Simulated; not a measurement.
# RuAs, r2SCAN: a self-consistent calculation at fixed positions

Program: an electronic-structure code (development build), plane waves with its own PAW datasets. The cell is a known structure type with other elements put in, at an estimated volume. It was generated, and needn't be a real material.

## Input

Lengths are in Å, energies in eV and positions fractional. Keys for the starting density, mixing and convergence are left out.

```yaml
crystal:
  lattice:
    - [3.19806977, 0.0, 0.0]
    - [0.0, 3.19806977, 0.0]
    - [0.0, 0.0, 3.55003541]
  atoms:
    - { symbol: Ru, position: [0.0, 0.0, 0.0] }
    - { symbol: As, position: [0.5, 0.5, 0.5] }
kpoints:
  mp_grid: { grid: [6, 6, 5], shift: [0.5, 0.5, 0.5] }
magnetization:
  spin_polarized: false
scf:
  occupations: { method: fermi_dirac, width: 0.0327 }
  lower_state_search: "off"
hamiltonian:
  pseudopotentials: { kind: paw }
  xc: r2scan
basis:
  ecutwfc: 500
```

## Result

- Free energy: -10754.2025 eV per cell, -5377.1013 eV per atom (its zero depends on the PAW datasets)
- Energy extrapolated to zero smearing: -10754.1981 eV per cell
- Valence electrons: 31
- k-points at the start of the run: 18
- Spin: not polarised

Electrons near each atom are the smooth valence density's integral over a sphere (radii in Å: Ru 1.40, As 1.40). The spheres may overlap, only waves up to 11 Å⁻¹ are summed, and the values aren't ionic charges.

| Atom | Electrons |
|---|---|
| Ru 1 | 14.77 |
| As 2 | 13.87 |

Long-wave Fourier components of the smooth valence density, as its integral over the cell times exp(-iG·r), in electrons:

| h k l | d, Å | Re | Im |
|---|---|---|---|
| 0 1 0 | 3.198 | -0.22 | 0.00 |
| 1 0 0 | 3.198 | -0.22 | 0.00 |
| 0 1 1 | 2.376 | 15.8 | 0.00 |
| 0 1 -1 | 2.376 | 15.8 | 0.00 |
| 1 0 1 | 2.376 | 15.8 | 0.00 |
| 1 0 -1 | 2.376 | 15.8 | 0.00 |
| 1 1 0 | 2.261 | 15.0 | 0.00 |
| 1 -1 0 | 2.261 | 15.0 | 0.00 |
| 1 1 1 | 1.907 | -1.45 | 0.00 |
| 1 1 -1 | 1.907 | -1.45 | 0.00 |
| 1 -1 1 | 1.907 | -1.45 | 0.00 |
| 1 -1 -1 | 1.907 | -1.45 | 0.00 |
| 0 0 2 | 1.775 | 10.9 | 0.00 |
| 0 2 0 | 1.599 | 9.20 | 0.00 |

This state isn't known to be the ground state.
